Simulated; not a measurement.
# B4CoW2, PBE with spin-orbit coupling: a self-consistent calculation at fixed positions

Program: an electronic-structure code (development build), plane waves with its own PAW datasets. The cell is a crystal's, with a point defect. It was generated, and needn't be a real material.

## Input

Lengths are in Å, energies in eV and positions fractional. Keys for the starting density, mixing and convergence are left out.

```yaml
crystal:
  lattice:
    - [1.538783, 2.714165, -0.013197]
    - [-1.577228, 2.736361, -0.005377]
    - [-0.005304, -1.84169, 7.31931]
  atoms:
    - { symbol: B, position: [0.1924, 0.188939, 0.560342] }
    - { symbol: Co, position: [0.817515, 0.814135, 0.437686], spin: 3, spin_axis: [-0.0007, -0.24401, 0.96977] }
    - { symbol: B, position: [0.320349, 0.343167, 0.999895] }
    - { symbol: B, position: [0.684284, 0.657457, 0.003157] }
    - { symbol: B, position: [0.49787, 0.505956, 0.49765] }
    - { symbol: W, position: [0.064974, 0.072144, 0.220829], spin: 1, spin_axis: [-0.0007, -0.24401, 0.96977] }
    - { symbol: W, position: [0.925547, 0.928355, 0.775428], spin: 1, spin_axis: [-0.0007, -0.24401, 0.96977] }
kpoints:
  mp_grid: { grid: [7, 7, 3], shift: [0.5, 0.5, 0.0] }
magnetization:
  noncollinear: true
  spin_orbit: true
scf:
  occupations: { method: gaussian, width: 0.0281 }
hamiltonian:
  pseudopotentials: { kind: paw_fr }
  xc: pbe
basis:
  ecutwfc: 420
```

## Result

- Free energy: -26568.5925 eV per cell, -3795.5132 eV per atom (its zero depends on the PAW datasets)
- Energy extrapolated to zero smearing: -26568.5921 eV per cell
- Valence electrons: 57
- k-points at the start of the run: 147
- Spin: spinor wavefunctions, with every site's spin moment under 0.01 μB

Electrons near each atom are the smooth valence density's integral over a sphere (radii in Å: B 1.15, Co 1.39, W 1.40). The spheres may overlap, only waves up to 11 Å⁻¹ are summed, and the values aren't ionic charges.

| Atom | Electrons |
|---|---|
| B 1 | 3.55 |
| Co 2 | 19.01 |
| B 3 | 3.36 |
| B 4 | 3.38 |
| B 5 | 3.79 |
| W 6 | 12.77 |
| W 7 | 12.62 |

Long-wave Fourier components of the smooth valence density, as its integral over the cell times exp(-iG·r), in electrons:

| h k l | d, Å | Re | Im |
|---|---|---|---|
| 0 0 1 | 7.313 | -10.5 | -5.23 |
| 0 0 2 | 3.656 | -0.37 | 8.14 |
| 1 1 -1 | 2.707 | 13.5 | -9.96 |
| 0 1 0 | 2.701 | 14.2 | 9.96 |
| 1 0 0 | 2.666 | 14.6 | 10.1 |
| 0 1 -1 | 2.641 | -2.13 | -7.65 |
| 1 1 0 | 2.640 | -1.10 | 8.16 |
| 1 0 -1 | 2.616 | -2.12 | -7.09 |
| 1 1 -2 | 2.447 | -3.37 | 10.2 |
| 0 1 1 | 2.439 | -3.30 | -10.3 |
| 0 0 3 | 2.438 | -9.29 | -9.82 |
| 1 0 1 | 2.407 | -3.00 | -10.2 |
| 0 1 -2 | 2.312 | 1.87 | 3.96 |
| 1 1 1 | 2.308 | 2.17 | -4.53 |

This state isn't known to be the ground state.
